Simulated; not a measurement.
# I4Tl2Ag2, r2SCAN: a self-consistent calculation at fixed positions

Program: an electronic-structure code (development build), plane waves with its own PAW datasets. The cell is a known structure type with other elements put in, at an estimated volume, with no exact symmetry. It was generated, and needn't be a real material.

## Input

Lengths are in Å, energies in eV and positions fractional. Keys for the starting density, mixing and convergence are left out.

```yaml
crystal:
  lattice:
    - [-4.19380027, 4.16374676, 3.85282031]
    - [4.15105491, -4.16234253, 3.80475082]
    - [4.27930893, 4.24785119, -3.85129159]
  atoms:
    - { symbol: I, position: [0.720583, 0.202803, 0.899969] }
    - { symbol: I, position: [0.178019, 0.309783, 0.508071] }
    - { symbol: I, position: [0.314977, 0.830946, 0.135018] }
    - { symbol: I, position: [0.805237, 0.680724, 0.47076] }
    - { symbol: Tl, position: [0.266438, 0.277937, 0.013543] }
    - { symbol: Tl, position: [0.756287, 0.747992, 0.990699] }
    - { symbol: Ag, position: [0.238091, 0.721734, 0.501199] }
    - { symbol: Ag, position: [0.780437, 0.262294, 0.520106] }
kpoints:
  mp_grid: { grid: [3, 3, 3], shift: [0.0, 0.5, 0.0] }
magnetization:
  spin_polarized: false
scf:
  occupations: { method: gaussian, width: 0.0427 }
  lower_state_search: "off"
hamiltonian:
  pseudopotentials: { kind: paw }
  xc: r2scan
basis:
  ecutwfc: 500
```

## Result

- Free energy: -68241.1464 eV per cell, -8530.1433 eV per atom (its zero depends on the PAW datasets)
- Energy extrapolated to zero smearing: -68241.1464 eV per cell
- Valence electrons: 132
- k-points at the start of the run: 14
- Spin: not polarised

Electrons near each atom are the smooth valence density's integral over a sphere (radii in Å: I 1.40, Tl 1.40, Ag 1.40). The spheres may overlap, only waves up to 11 Å⁻¹ are summed, and the values aren't ionic charges.

| Atom | Electrons |
|---|---|
| I 1 | 15.09 |
| I 2 | 15.13 |
| I 3 | 15.09 |
| I 4 | 15.10 |
| Tl 5 | 11.14 |
| Tl 6 | 11.13 |
| Ag 7 | 17.90 |
| Ag 8 | 17.92 |

Long-wave Fourier components of the smooth valence density, as its integral over the cell times exp(-iG·r), in electrons:

| h k l | d, Å | Re | Im |
|---|---|---|---|
| 0 0 1 | 6.015 | -19.8 | -2.35 |
| 1 -1 0 | 5.894 | -21.1 | 4.49 |
| 1 0 -1 | 5.699 | -3.54 | 0.08 |
| 1 0 0 | 5.663 | 6.59 | 1.35 |
| 0 1 -1 | 5.660 | 0.47 | -0.07 |
| 0 1 0 | 5.636 | -6.33 | -1.58 |
| 1 -1 -1 | 4.214 | 16.1 | -1.94 |
| 1 -1 1 | 4.205 | 7.87 | -4.72 |
| 1 1 -1 | 3.829 | 2.75 | -1.55 |
| 1 0 -2 | 3.416 | 36.0 | 1.13 |
| 0 1 -2 | 3.405 | -22.8 | -1.92 |
| 1 0 1 | 3.393 | -31.7 | 4.25 |
| 0 1 1 | 3.390 | 33.4 | -3.12 |
| 2 -1 -1 | 3.372 | -29.4 | -0.40 |

This state isn't known to be the ground state.
